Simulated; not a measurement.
# Sb2F6, PBE: a self-consistent calculation at fixed positions

Program: an electronic-structure code (development build), plane waves with its own PAW datasets. The cell is strained, with displaced atoms. It was generated, and needn't be a real material.

## Input

Lengths are in Å, energies in eV and positions fractional. Keys for the starting density, mixing and convergence are left out.

```yaml
crystal:
  lattice:
    - [2.567012, 3.733345, -0.103069]
    - [2.565921, -3.732621, 0.045637]
    - [0.084234, 0.144719, -7.428943]
  atoms:
    - { symbol: Sb, position: [0.183047, 0.776226, 0.761778] }
    - { symbol: Sb, position: [0.777265, 0.222864, 0.255928] }
    - { symbol: F, position: [0.593086, 0.68197, 0.756708] }
    - { symbol: F, position: [0.720616, 0.601484, 0.261548] }
    - { symbol: F, position: [0.022661, 0.438787, 0.947952] }
    - { symbol: F, position: [0.03737, 0.443378, 0.575683] }
    - { symbol: F, position: [0.4572, 0.048269, 0.074864] }
    - { symbol: F, position: [0.437903, 0.060048, 0.429995] }
kpoints:
  mp_grid: { grid: [4, 4, 3], shift: [0.0, 0.5, 0.0] }
magnetization:
  spin_polarized: false
scf:
  occupations: { method: fermi_dirac }
  lower_state_search: "off"
hamiltonian:
  pseudopotentials: { kind: paw }
  xc: pbe
basis:
  ecutwfc: 420
```

## Result

- Free energy: -17820.7323 eV per cell, -2227.5915 eV per atom (its zero depends on the PAW datasets)
- Energy extrapolated to zero smearing: -17820.7323 eV per cell
- Valence electrons: 72
- k-points at the start of the run: 24
- Spin: not polarised

Electrons near each atom are the smooth valence density's integral over a sphere (radii in Å: Sb 1.40, F 0.96). The spheres may overlap, only waves up to 11 Å⁻¹ are summed, and the values aren't ionic charges.

| Atom | Electrons |
|---|---|
| Sb 1 | 13.03 |
| Sb 2 | 13.58 |
| F 3 | 6.69 |
| F 4 | 6.79 |
| F 5 | 6.71 |
| F 6 | 6.70 |
| F 7 | 6.72 |
| F 8 | 6.74 |

Long-wave Fourier components of the smooth valence density, as the integral over the cell of the density times exp(-iG·r), in electrons:

| h k l | d, Å | Re | Im |
|---|---|---|---|
| 0 0 1 | 7.423 | 0.58 | -0.73 |
| 0 1 0 | 4.229 | -3.77 | 0.60 |
| 1 0 0 | 4.228 | 0.40 | 3.94 |
| 1 0 1 | 3.740 | 21.3 | 7.68 |
| 1 -1 0 | 3.731 | -27.8 | -4.08 |
| 0 0 2 | 3.712 | -16.3 | 2.15 |
| 0 1 -1 | 3.681 | 21.8 | 8.21 |
| 0 1 1 | 3.669 | -21.5 | -5.82 |
| 1 0 -1 | 3.611 | -20.1 | -8.06 |
| 1 -1 1 | 3.387 | -5.35 | 2.57 |
| 1 -1 -1 | 3.282 | 2.59 | -1.26 |
| 1 0 2 | 2.848 | 0.74 | -12.7 |
| 0 1 -2 | 2.795 | 4.24 | -12.8 |
| 0 1 2 | 2.784 | 1.23 | -12.2 |

This state isn't known to be the ground state.
